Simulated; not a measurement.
# Rb2Zn8P6Cl, PBE: a self-consistent calculation at fixed positions

Program: an electronic-structure code (development build), plane waves with its own PAW datasets. The cell is a crystal's, with a point defect. It was generated, and needn't be a real material.

## Input

Lengths are in Å, energies in eV and positions fractional. Keys for the starting density, mixing and convergence are left out.

```yaml
crystal:
  lattice:
    - [8.185976, 0.04805, 0.06366]
    - [0.024025, 4.191668, 0.042346]
    - [4.171941, 0.129064, 10.517162]
  atoms:
    - { symbol: Rb, position: [0.246194, 0.99056, 0.503109] }
    - { symbol: Rb, position: [0.750328, 0.999662, 0.498553] }
    - { symbol: Zn, position: [0.421426, 0.506587, 0.160749] }
    - { symbol: Zn, position: [0.926968, 0.483366, 0.155108] }
    - { symbol: Zn, position: [0.168684, 0.983639, 0.152353] }
    - { symbol: Zn, position: [0.669541, 0.011444, 0.162351] }
    - { symbol: Zn, position: [0.07385, 0.502269, 0.846976] }
    - { symbol: Zn, position: [0.575308, 0.503029, 0.841335] }
    - { symbol: Zn, position: [0.32312, 0.018192, 0.848521] }
    - { symbol: Zn, position: [0.823457, 0.995754, 0.843247] }
    - { symbol: P, position: [0.105208, 0.506055, 0.285864] }
    - { symbol: P, position: [0.615373, 0.492397, 0.279728] }
    - { symbol: P, position: [0.400027, 0.520982, 0.708322] }
    - { symbol: P, position: [0.892952, 0.495908, 0.710103] }
    - { symbol: P, position: [0.996612, 0.987992, 0.99938] }
    - { symbol: P, position: [0.501218, 0.99708, 0.003811] }
    - { symbol: Cl, position: [0.79924, 0.563041, 0.970138] }
kpoints:
  mp_grid: { grid: [3, 4, 2], shift: [0.0, 0.5, 0.5] }
magnetization:
  spin_polarized: false
scf:
  occupations: { method: fermi_dirac, width: 0.0268 }
  lower_state_search: "off"
hamiltonian:
  pseudopotentials: { kind: paw }
  xc: pbe
basis:
  ecutwfc: 420
```

## Result

- Free energy: -38701.6198 eV per cell, -2276.5659 eV per atom (its zero depends on the PAW datasets)
- Energy extrapolated to zero smearing: -38701.6090 eV per cell
- Valence electrons: 151
- k-points at the start of the run: 12
- Spin: not polarised

Electrons near each atom are the smooth valence density's integral over a sphere (radii in Å: Rb 1.40, Zn 1.40, P 1.39, Cl 1.28). The spheres may overlap, only waves up to 11 Å⁻¹ are summed, and the values aren't ionic charges.

| Atom | Electrons |
|---|---|
| Rb 1 | 7.45 |
| Rb 2 | 7.45 |
| Zn 3 | 11.24 |
| Zn 4 | 11.31 |
| Zn 5 | 11.22 |
| Zn 6 | 11.29 |
| Zn 7 | 11.47 |
| Zn 8 | 11.23 |
| Zn 9 | 11.16 |
| Zn 10 | 11.42 |
| P 11 | 4.46 |
| P 12 | 4.54 |
| P 13 | 4.42 |
| P 14 | 4.48 |
| P 15 | 4.67 |
| P 16 | 4.56 |
| Cl 17 | 6.52 |

Long-wave Fourier components of the smooth valence density, as its integral over the cell times exp(-iG·r), in electrons:

| h k l | d, Å | Re | Im |
|---|---|---|---|
| 0 0 1 | 10.483 | 46.2 | 0.69 |
| 1 0 1 | 7.664 | 1.25 | 5.45 |
| 1 0 0 | 7.586 | 2.48 | 6.20 |
| 1 0 2 | 5.355 | 0.64 | 3.77 |
| 1 0 -1 | 5.276 | 3.33 | 4.10 |
| 0 0 2 | 5.241 | -19.4 | 1.61 |
| 0 1 0 | 4.191 | 0.63 | 1.93 |
| 2 0 1 | 4.092 | 0.78 | 0.98 |
| 0 1 1 | 3.918 | -7.25 | 0.37 |
| 0 1 -1 | 3.865 | -6.18 | 1.89 |
| 2 0 2 | 3.832 | -8.28 | 0.27 |
| 2 0 0 | 3.793 | -5.70 | 1.47 |
| 1 0 3 | 3.755 | -0.51 | 2.96 |
| 1 0 -2 | 3.709 | 4.68 | 1.96 |

This state isn't known to be the ground state.
